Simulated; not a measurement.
# Mg4Sn4Sr4, a composed functional: a self-consistent calculation at fixed positions

Program: an electronic-structure code (development build), plane waves with its own PAW datasets. The cell is a known structure type with other elements put in, at an estimated volume, with no exact symmetry. It was generated, and needn't be a real material.

## Input

Lengths are in Å, energies in eV and positions fractional. Keys for the starting density, mixing and convergence are left out.

```yaml
crystal:
  lattice:
    - [8.07304694, 0.02011293, 0.01757046]
    - [0.01209727, 4.7107647, 0.04864562]
    - [0.01879465, 0.08651422, 8.65689438]
  atoms:
    - { symbol: Mg, position: [0.660761, 0.296924, 0.079379] }
    - { symbol: Mg, position: [0.839778, 0.660184, 0.533535] }
    - { symbol: Mg, position: [0.097878, 0.281671, 0.416842] }
    - { symbol: Mg, position: [0.358322, 0.722024, 0.954475] }
    - { symbol: Sn, position: [0.28724, 0.20837, 0.099632] }
    - { symbol: Sn, position: [0.22444, 0.805927, 0.584027] }
    - { symbol: Sn, position: [0.744304, 0.254423, 0.420789] }
    - { symbol: Sn, position: [0.675037, 0.781347, 0.941143] }
    - { symbol: Sr, position: [0.491389, 0.196551, 0.711025] }
    - { symbol: Sr, position: [0.954395, 0.698929, 0.198087] }
    - { symbol: Sr, position: [0.981803, 0.235959, 0.845858] }
    - { symbol: Sr, position: [0.509895, 0.696664, 0.298548] }
kpoints:
  mp_grid: { grid: [3, 4, 2], shift: [0.0, 0.5, 0.0] }
magnetization:
  spin_polarized: false
scf:
  occupations: { method: cold, width: 0.0141 }
  lower_state_search: "off"
hamiltonian:
  pseudopotentials: { kind: paw }
  xc:
    exchange: { pbe: { weight: 1.0, kappa: 1.001, mu: 0.2138 } }
    correlation: pbe
basis:
  ecutwfc: 420
```

## Result

- Free energy: -45962.1450 eV per cell, -3830.1787 eV per atom (its zero depends on the PAW datasets)
- Energy extrapolated to zero smearing: -45962.1450 eV per cell
- Valence electrons: 136
- k-points at the start of the run: 12
- Spin: not polarised

Electrons near each atom are the smooth valence density's integral over a sphere (radii in Å: Mg 1.40, Sn 1.40, Sr 1.40). The spheres may overlap, only waves up to 11 Å⁻¹ are summed, and the values aren't ionic charges.

| Atom | Electrons |
|---|---|
| Mg 1 | 9.16 |
| Mg 2 | 9.17 |
| Mg 3 | 8.96 |
| Mg 4 | 9.13 |
| Sn 5 | 12.40 |
| Sn 6 | 12.31 |
| Sn 7 | 12.58 |
| Sn 8 | 12.57 |
| Sr 9 | 8.09 |
| Sr 10 | 8.13 |
| Sr 11 | 8.02 |
| Sr 12 | 8.14 |

Long-wave Fourier components of the smooth valence density, as the integral over the cell of the density times exp(-iG·r), in electrons:

| h k l | d, Å | Re | Im |
|---|---|---|---|
| 0 0 1 | 8.655 | 2.96 | -8.14 |
| 1 0 0 | 8.073 | -5.89 | 5.68 |
| 1 0 1 | 5.916 | -13.4 | -3.43 |
| 1 0 -1 | 5.891 | -22.7 | 0.42 |
| 0 1 0 | 4.710 | -3.12 | -1.68 |
| 0 0 2 | 4.328 | 26.4 | 0.84 |
| 0 1 1 | 4.173 | -5.15 | 9.30 |
| 0 1 -1 | 4.102 | 11.7 | -6.89 |
| 1 1 0 | 4.077 | -1.93 | -13.5 |
| 1 -1 0 | 4.059 | -5.59 | -4.38 |
| 2 0 0 | 4.037 | -17.5 | -2.68 |
| 1 0 2 | 3.821 | -15.8 | 8.31 |
| 1 0 -2 | 3.808 | 17.0 | 1.18 |
| 1 1 1 | 3.717 | -8.41 | 2.81 |

This state isn't known to be the ground state.
